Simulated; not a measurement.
# Ir3Ti, r2SCAN +U: a self-consistent calculation at fixed positions

Program: an electronic-structure code (development build), plane waves with its own PAW datasets. The cell matches entry 1523588 of the Crystallography Open Database, at 1.016 times its volume per atom.

## Input

Lengths are in Å, energies in eV and positions fractional. Keys for the starting density, mixing and convergence are left out.

```yaml
crystal:
  lattice:
    - [3.865652, 0.0, 0.0]
    - [0.0, 3.865652, 0.0]
    - [0.0, 0.0, 3.865652]
  atoms:
    - { symbol: Ir, position: [0.0, 0.5, 0.5] }
    - { symbol: Ir, position: [0.5, 0.0, 0.5] }
    - { symbol: Ir, position: [0.5, 0.5, 0.0] }
    - { symbol: Ti, position: [0.0, 0.0, 0.0] }
kpoints:
  mp_grid: { grid: [5, 5, 5], shift: [0.0, 0.0, 0.0] }
magnetization:
  spin_polarized: false
scf:
  occupations: { method: fermi_dirac, width: 0.1208 }
  lower_state_search: "off"
hamiltonian:
  pseudopotentials: { kind: paw }
  xc: r2scan
  hubbard:
    projectors: all-electron-ortho-atomic
    sites: [{ species: Ti, l: d, u_eff: 1.85 }]
basis:
  ecutwfc: 500
```

## Result

- Free energy: -38351.8844 eV per cell, -9587.9711 eV per atom (its zero depends on the PAW datasets)
- Energy extrapolated to zero smearing: -38351.8209 eV per cell
- Valence electrons: 63
- k-points at the start of the run: 10
- Spin: not polarised

Electrons near each atom are the smooth valence density's integral over a sphere (radii in Å: Ir 1.40, Ti 1.40). The spheres may overlap, only waves up to 11 Å⁻¹ are summed, and the values aren't ionic charges.

| Atom | Electrons |
|---|---|
| Ir 1 | 16.21 |
| Ir 2 | 16.21 |
| Ir 3 | 16.21 |
| Ti 4 | 11.15 |

Eigenvalues of the Hubbard occupation matrices (for one spin):

- Ti 4 3d: 0.24 0.24 0.31 0.31 0.31

Long-wave Fourier components of the smooth valence density, as its integral over the cell times exp(-iG·r), in electrons:

| h k l | d, Å | Re | Im |
|---|---|---|---|
| 0 0 1 | 3.866 | -3.54 | 0.00 |
| 0 1 0 | 3.866 | -3.54 | 0.00 |
| 1 0 0 | 3.866 | -3.54 | 0.00 |
| 0 1 1 | 2.733 | -2.36 | 0.00 |
| 0 1 -1 | 2.733 | -2.36 | 0.00 |
| 1 0 1 | 2.733 | -2.36 | 0.00 |
| 1 0 -1 | 2.733 | -2.36 | 0.00 |
| 1 1 0 | 2.733 | -2.36 | 0.00 |
| 1 -1 0 | 2.733 | -2.36 | 0.00 |
| 1 1 1 | 2.232 | 25.9 | 0.00 |
| 1 1 -1 | 2.232 | 25.9 | 0.00 |
| 1 -1 1 | 2.232 | 25.9 | 0.00 |
| 1 -1 -1 | 2.232 | 25.9 | 0.00 |
| 0 0 2 | 1.933 | 20.5 | 0.00 |

This state isn't known to be the ground state.
